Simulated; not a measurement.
# Nd2Ni2Mg10, PBE: a self-consistent calculation at fixed positions

Program: an electronic-structure code (development build), plane waves with its own PAW datasets. The cell is disordered. It was generated, and needn't be a real material.

## Input

Lengths are in Å, energies in eV and positions fractional. Keys for the starting density, mixing and convergence are left out.

```yaml
crystal:
  lattice:
    - [7.476728, -0.211878, -0.643369]
    - [1.094785, 6.966073, 0.057972]
    - [-0.875549, -1.466488, 6.777218]
  atoms:
    - { symbol: Nd, position: [0.340225, 0.557061, 0.866285] }
    - { symbol: Nd, position: [0.931166, 0.715674, 0.078689] }
    - { symbol: Ni, position: [0.148271, 0.984451, 0.939819] }
    - { symbol: Ni, position: [0.670677, 0.478029, 0.19633] }
    - { symbol: Mg, position: [0.91749, 0.655308, 0.604528] }
    - { symbol: Mg, position: [0.01593, 0.186015, 0.274793] }
    - { symbol: Mg, position: [0.707877, 0.111572, 0.97293] }
    - { symbol: Mg, position: [0.700452, 0.99821, 0.411201] }
    - { symbol: Mg, position: [0.355673, 0.834625, 0.292009] }
    - { symbol: Mg, position: [0.561495, 0.81115, 0.672949] }
    - { symbol: Mg, position: [0.215249, 0.523658, 0.401948] }
    - { symbol: Mg, position: [0.238484, 0.090239, 0.624644] }
    - { symbol: Mg, position: [0.592578, 0.401128, 0.532144] }
    - { symbol: Mg, position: [0.395493, 0.238239, 0.146601] }
kpoints:
  mp_grid: { grid: [3, 3, 3], shift: [0.5, 0.5, 0.0] }
magnetization:
  spin_polarized: false
scf:
  occupations: { method: fermi_dirac }
  lower_state_search: "off"
hamiltonian:
  pseudopotentials: { kind: paw }
  xc: pbe
basis:
  ecutwfc: 420
```

## Result

- Free energy: -45572.0956 eV per cell, -3255.1497 eV per atom (its zero depends on the PAW datasets)
- Energy extrapolated to zero smearing: -45571.3146 eV per cell
- Valence electrons: 164
- k-points at the start of the run: 14
- Spin: not polarised

Electrons near each atom are the smooth valence density's integral over a sphere (radii in Å: Nd 1.40, Ni 1.38, Mg 1.40). The spheres may overlap, only waves up to 11 Å⁻¹ are summed, and the values aren't ionic charges.

| Atom | Electrons |
|---|---|
| Nd 1 | 11.54 |
| Nd 2 | 11.53 |
| Ni 3 | 17.27 |
| Ni 4 | 17.29 |
| Mg 5 | 8.90 |
| Mg 6 | 8.92 |
| Mg 7 | 8.91 |
| Mg 8 | 8.88 |
| Mg 9 | 8.97 |
| Mg 10 | 9.01 |
| Mg 11 | 9.03 |
| Mg 12 | 8.85 |
| Mg 13 | 8.95 |
| Mg 14 | 8.98 |

Long-wave Fourier components of the smooth valence density, as its integral over the cell times exp(-iG·r), in electrons:

| h k l | d, Å | Re | Im |
|---|---|---|---|
| 1 0 0 | 7.326 | -8.13 | -5.07 |
| 0 1 0 | 6.856 | 1.08 | 6.73 |
| 0 0 1 | 6.708 | 8.22 | -18.3 |
| 1 0 -1 | 5.462 | -3.22 | -6.78 |
| 0 1 -1 | 5.357 | 23.8 | -13.5 |
| 1 1 0 | 5.234 | 13.9 | -5.41 |
| 1 1 -1 | 4.837 | 21.2 | 7.35 |
| 1 -1 0 | 4.804 | 13.5 | -21.1 |
| 1 0 1 | 4.556 | 21.8 | -4.54 |
| 0 1 1 | 4.379 | -2.76 | 9.93 |
| 1 -1 1 | 3.946 | 3.13 | -13.8 |
| 1 -1 -1 | 3.867 | 13.1 | -21.5 |
| 2 0 0 | 3.663 | -17.8 | -18.4 |
| 1 1 1 | 3.659 | 14.2 | -6.30 |

This state isn't known to be the ground state.
